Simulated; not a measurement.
# Pt2Bi4, LDA: a self-consistent calculation at fixed positions

Program: an electronic-structure code (development build), plane waves with its own PAW datasets. The cell is a known structure type with other elements put in, at an estimated volume. It was generated, and needn't be a real material.

## Input

Lengths are in Å, energies in eV and positions fractional. Keys for the starting density, mixing and convergence are left out.

```yaml
crystal:
  lattice:
    - [0.0, 4.115721, 0.0]
    - [6.521547, -2.05786, 0.0]
    - [1.070128, 0.0, -5.511365]
  atoms:
    - { symbol: Pt, position: [0.23124, 0.46248, 0.6517] }
    - { symbol: Pt, position: [0.76876, 0.53752, 0.3483] }
    - { symbol: Bi, position: [0.41717, 0.83434, 0.3019] }
    - { symbol: Bi, position: [0.58283, 0.16566, 0.6981] }
    - { symbol: Bi, position: [0.15928, 0.31856, 0.17996] }
    - { symbol: Bi, position: [0.84072, 0.68144, 0.82004] }
kpoints:
  mp_grid: { grid: [5, 3, 3], shift: [0.5, 0.5, 0.5] }
magnetization:
  spin_polarized: false
scf:
  occupations: { method: fermi_dirac, width: 0.0855 }
  lower_state_search: "off"
hamiltonian:
  pseudopotentials: { kind: paw }
  xc: lda
basis:
  ecutwfc: 420
```

## Result

- Free energy: -72834.5199 eV per cell, -12139.0867 eV per atom (its zero depends on the PAW datasets)
- Energy extrapolated to zero smearing: -72834.4903 eV per cell
- Valence electrons: 96
- k-points at the start of the run: 23
- Spin: not polarised

Electrons near each atom are the smooth valence density's integral over a sphere (radii in Å: Pt 1.40, Bi 1.40). The spheres may overlap, only waves up to 11 Å⁻¹ are summed, and the values aren't ionic charges.

| Atom | Electrons |
|---|---|
| Pt 1 | 17.24 |
| Pt 2 | 17.24 |
| Bi 3 | 12.88 |
| Bi 4 | 12.88 |
| Bi 5 | 12.87 |
| Bi 6 | 12.87 |

Long-wave Fourier components of the smooth valence density, as its integral over the cell times exp(-iG·r), in electrons:

| h k l | d, Å | Re | Im |
|---|---|---|---|
| 0 1 0 | 6.402 | -28.8 | 0.00 |
| 0 0 1 | 5.511 | -15.2 | 0.00 |
| 0 1 1 | 4.637 | 14.1 | 0.00 |
| 1 0 0 | 3.918 | -3.44 | 0.00 |
| 1 -1 0 | 3.918 | -3.43 | 0.00 |
| 0 1 -1 | 3.831 | 3.10 | 0.00 |
| 1 -1 -1 | 3.285 | 5.02 | 0.00 |
| 1 0 1 | 3.285 | 5.01 | 0.00 |
| 0 2 0 | 3.201 | 1.29 | 0.00 |
| 1 0 -1 | 3.109 | 8.71 | 0.00 |
| 1 -1 1 | 3.109 | 8.71 | 0.00 |
| 0 2 1 | 3.030 | 2.76 | 0.00 |
| 1 1 0 | 2.963 | -23.0 | 0.00 |
| 1 -2 0 | 2.963 | -23.0 | 0.00 |

This state isn't known to be the ground state.
